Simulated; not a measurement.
# I2Cl4CsCaPd, PBE: a self-consistent calculation at fixed positions

Program: an electronic-structure code (development build), plane waves with its own PAW datasets. The cell is a crystal's, with a point defect. It was generated, and needn't be a real material.

## Input

Lengths are in Å, energies in eV and positions fractional. Keys for the starting density, mixing and convergence are left out.

```yaml
crystal:
  lattice:
    - [-3.756026, 3.974015, 4.212052]
    - [3.827528, -4.028489, 4.326196]
    - [3.657238, 3.929701, -4.26141]
  atoms:
    - { symbol: I, position: [0.356469, 0.357067, 0.008776] }
    - { symbol: I, position: [0.670415, 0.654337, 0.002235] }
    - { symbol: Cl, position: [0.210743, 0.231794, 0.414199] }
    - { symbol: Cl, position: [0.203606, 0.807233, 0.008238] }
    - { symbol: Cl, position: [0.802391, 0.793761, 0.603186] }
    - { symbol: Cl, position: [0.784193, 0.182634, 0.980246] }
    - { symbol: Cs, position: [0.730614, 0.231763, 0.477744] }
    - { symbol: Ca, position: [0.253441, 0.752255, 0.503919] }
    - { symbol: Pd, position: [0.987316, 0.98823, 0.003168] }
kpoints:
  mp_grid: { grid: [3, 3, 4], shift: [0.5, 0.5, 0.0] }
magnetization:
  spin_polarized: false
scf:
  occupations: { method: fermi_dirac, width: 0.0267 }
  lower_state_search: "off"
hamiltonian:
  pseudopotentials: { kind: paw }
  xc: pbe
basis:
  ecutwfc: 420
```

## Result

- Free energy: -33811.7827 eV per cell, -3756.8647 eV per atom (its zero depends on the PAW datasets)
- Energy extrapolated to zero smearing: -33811.7775 eV per cell
- Valence electrons: 99
- k-points at the start of the run: 19
- Spin: not polarised

Electrons near each atom are the smooth valence density's integral over a sphere (radii in Å: I 1.40, Cl 1.28, Cs 1.40, Ca 1.40, Pd 1.40). The spheres may overlap, only waves up to 11 Å⁻¹ are summed, and the values aren't ionic charges.

| Atom | Electrons |
|---|---|
| I 1 | 15.17 |
| I 2 | 15.20 |
| Cl 3 | 6.32 |
| Cl 4 | 6.34 |
| Cl 5 | 6.37 |
| Cl 6 | 6.33 |
| Cs 7 | 6.71 |
| Ca 8 | 8.12 |
| Pd 9 | 17.94 |

Long-wave Fourier components of the smooth valence density, as its integral over the cell times exp(-iG·r), in electrons:

| h k l | d, Å | Re | Im |
|---|---|---|---|
| 0 1 -1 | 5.835 | 7.24 | -0.01 |
| 1 0 0 | 5.763 | 5.05 | 1.15 |
| 0 1 0 | 5.674 | 5.98 | 3.14 |
| 1 0 -1 | 5.581 | 7.41 | 3.76 |
| 1 -1 0 | 5.503 | 32.5 | -0.88 |
| 0 0 1 | 5.365 | 32.1 | -1.03 |
| 1 1 -1 | 4.268 | 12.6 | 2.52 |
| 1 -1 1 | 3.951 | 33.9 | -2.04 |
| 1 -1 -1 | 3.741 | 33.0 | -0.99 |
| 0 2 -1 | 3.408 | 16.9 | 1.64 |
| 1 1 0 | 3.346 | 15.1 | 4.93 |
| 2 0 -1 | 3.339 | 14.1 | 3.21 |
| 1 1 -2 | 3.334 | 15.2 | 2.82 |
| 1 -2 1 | 3.285 | -4.04 | -2.65 |

This state isn't known to be the ground state.
